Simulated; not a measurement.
# Na2MgC2O6, a composed functional: a self-consistent calculation at fixed positions

Program: an electronic-structure code (development build), plane waves with its own PAW datasets. The cell is a slab in vacuum. It was generated, and needn't be a real material.

## Input

Lengths are in Å, energies in eV and positions fractional. Keys for the starting density, mixing and convergence are left out.

```yaml
crystal:
  lattice:
    - [4.82279, 0.0, 0.0]
    - [-2.413134, 4.192126, 0.0]
    - [0.0, 0.0, 21.12664325]
  atoms:
    - { symbol: Na, position: [0.038955, 0.970435, 0.49452272] }
    - { symbol: Na, position: [0.69152, 0.295564, 0.44967201] }
    - { symbol: Mg, position: [0.702935, 0.29318, 0.59766443] }
    - { symbol: C, position: [0.375657, 0.615166, 0.40391783] }
    - { symbol: C, position: [0.362288, 0.626014, 0.53846916] }
    - { symbol: O, position: [0.661061, 0.724235, 0.40539583] }
    - { symbol: O, position: [0.285266, 0.832782, 0.40233557] }
    - { symbol: O, position: [0.167849, 0.332213, 0.40292554] }
    - { symbol: O, position: [0.080561, 0.542823, 0.5383765] }
    - { symbol: O, position: [0.468528, 0.430825, 0.54112634] }
    - { symbol: O, position: [0.563828, 0.912585, 0.54020664] }
kpoints:
  mp_grid: { grid: [4, 4, 1], shift: [0.0, 0.5, 0.0] }
magnetization:
  spin_polarized: false
scf:
  occupations: { method: fermi_dirac, width: 0.0372 }
  lower_state_search: "off"
hamiltonian:
  pseudopotentials: { kind: paw }
  xc: { exchange: slater, correlation: lyp }
efield:
  axis: 3
  dipole_correction: true
  amplitude: 0.191
basis:
  ecutwfc: 420
```

## Result

- Free energy: -8566.9879 eV per cell, -778.8171 eV per atom (its zero depends on the PAW datasets)
- Energy extrapolated to zero smearing: -8566.9651 eV per cell
- Valence electrons: 72
- k-points at the start of the run: 8
- Spin: not polarised

Electrons near each atom are the smooth valence density's integral over a sphere (radii in Å: Na 1.40, Mg 1.40, C 1.06, O 0.95). The spheres may overlap, only waves up to 11 Å⁻¹ are summed, and the values aren't ionic charges.

| Atom | Electrons |
|---|---|
| Na 1 | 8.43 |
| Na 2 | 8.42 |
| Mg 3 | 9.28 |
| C 4 | 6.46 |
| C 5 | 6.54 |
| O 6 | 5.97 |
| O 7 | 5.76 |
| O 8 | 5.93 |
| O 9 | 6.07 |
| O 10 | 5.97 |
| O 11 | 6.04 |

Long-wave Fourier components of the smooth valence density, as its integral over the cell times exp(-iG·r), in electrons:

| h k l | d, Å | Re | Im |
|---|---|---|---|
| 0 0 1 | 21.127 | -64.5 | -4.59 |
| 0 0 2 | 10.563 | 45.1 | 6.72 |
| 0 0 3 | 7.042 | -20.8 | -4.93 |
| 0 0 4 | 5.282 | -0.47 | -0.44 |
| 0 0 5 | 4.225 | 13.1 | 7.32 |
| 0 1 0 | 4.192 | -6.78 | -2.76 |
| 1 -1 0 | 4.181 | -6.35 | 2.48 |
| 1 0 0 | 4.180 | -7.97 | 2.15 |
| 0 1 1 | 4.112 | 10.7 | 1.31 |
| 0 1 -1 | 4.112 | 0.42 | 3.37 |
| 1 -1 1 | 4.102 | 8.68 | -6.30 |
| 1 -1 -1 | 4.102 | 1.69 | 2.49 |
| 1 0 1 | 4.100 | 1.11 | -2.71 |
| 1 0 -1 | 4.100 | 12.1 | -1.04 |

This state isn't known to be the ground state.
